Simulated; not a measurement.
# Pd2Cl4, revPBE: a self-consistent calculation at fixed positions

Program: an electronic-structure code (development build), plane waves with its own PAW datasets. The cell matches entry 1010447 of the Crystallography Open Database, at 0.988 times its volume per atom.

## Input

Lengths are in Å, energies in eV and positions fractional. Keys for the starting density, mixing and convergence are left out.

```yaml
crystal:
  lattice:
    - [3.79458577, 0.0, 0.0]
    - [0.0, 3.32648726, 0.0]
    - [0.0, 0.0, 10.95549697]
  atoms:
    - { symbol: Pd, position: [0.0, 0.5, 0.0] }
    - { symbol: Pd, position: [0.5, 0.0, 0.5] }
    - { symbol: Cl, position: [0.173, 0.0, 0.132] }
    - { symbol: Cl, position: [0.327, 0.5, 0.632] }
    - { symbol: Cl, position: [0.673, 0.5, 0.368] }
    - { symbol: Cl, position: [0.827, 0.0, 0.868] }
kpoints:
  mp_grid: { grid: [5, 5, 2], shift: [0.5, 0.0, 0.5] }
magnetization:
  spin_polarized: false
scf:
  occupations: { method: fermi_dirac }
  lower_state_search: "off"
hamiltonian:
  pseudopotentials: { kind: paw }
  xc: revpbe
basis:
  ecutwfc: 420
```

## Result

- Free energy: -18288.0260 eV per cell, -3048.0043 eV per atom (its zero depends on the PAW datasets)
- Energy extrapolated to zero smearing: -18288.0230 eV per cell
- Valence electrons: 64
- k-points at the start of the run: 9
- Spin: not polarised

Electrons near each atom are the smooth valence density's integral over a sphere (radii in Å: Pd 1.40, Cl 1.28). The spheres may overlap, only waves up to 11 Å⁻¹ are summed, and the values aren't ionic charges.

| Atom | Electrons |
|---|---|
| Pd 1 | 17.44 |
| Pd 2 | 17.44 |
| Cl 3 | 6.29 |
| Cl 4 | 6.29 |
| Cl 5 | 6.29 |
| Cl 6 | 6.29 |

Long-wave Fourier components of the smooth valence density, as its integral over the cell times exp(-iG·r), in electrons:

| h k l | d, Å | Re | Im |
|---|---|---|---|
| 0 0 2 | 5.478 | 29.1 | 0.00 |
| 1 0 1 | 3.586 | 31.3 | 0.00 |
| 1 0 -1 | 3.586 | 31.3 | 0.00 |
| 0 1 1 | 3.183 | -14.1 | 0.00 |
| 0 1 -1 | 3.183 | -14.1 | 0.00 |
| 1 0 2 | 3.119 | -12.6 | 0.00 |
| 1 0 -2 | 3.119 | 12.6 | 0.00 |
| 0 0 4 | 2.739 | 9.65 | 0.00 |
| 1 0 3 | 2.631 | 16.5 | 0.00 |
| 1 0 -3 | 2.631 | 16.5 | 0.00 |
| 1 1 0 | 2.501 | -15.0 | 0.00 |
| 1 -1 0 | 2.501 | -15.0 | 0.00 |
| 0 1 3 | 2.459 | -27.4 | 0.00 |
| 0 1 -3 | 2.459 | -27.4 | 0.00 |

This state isn't known to be the ground state.
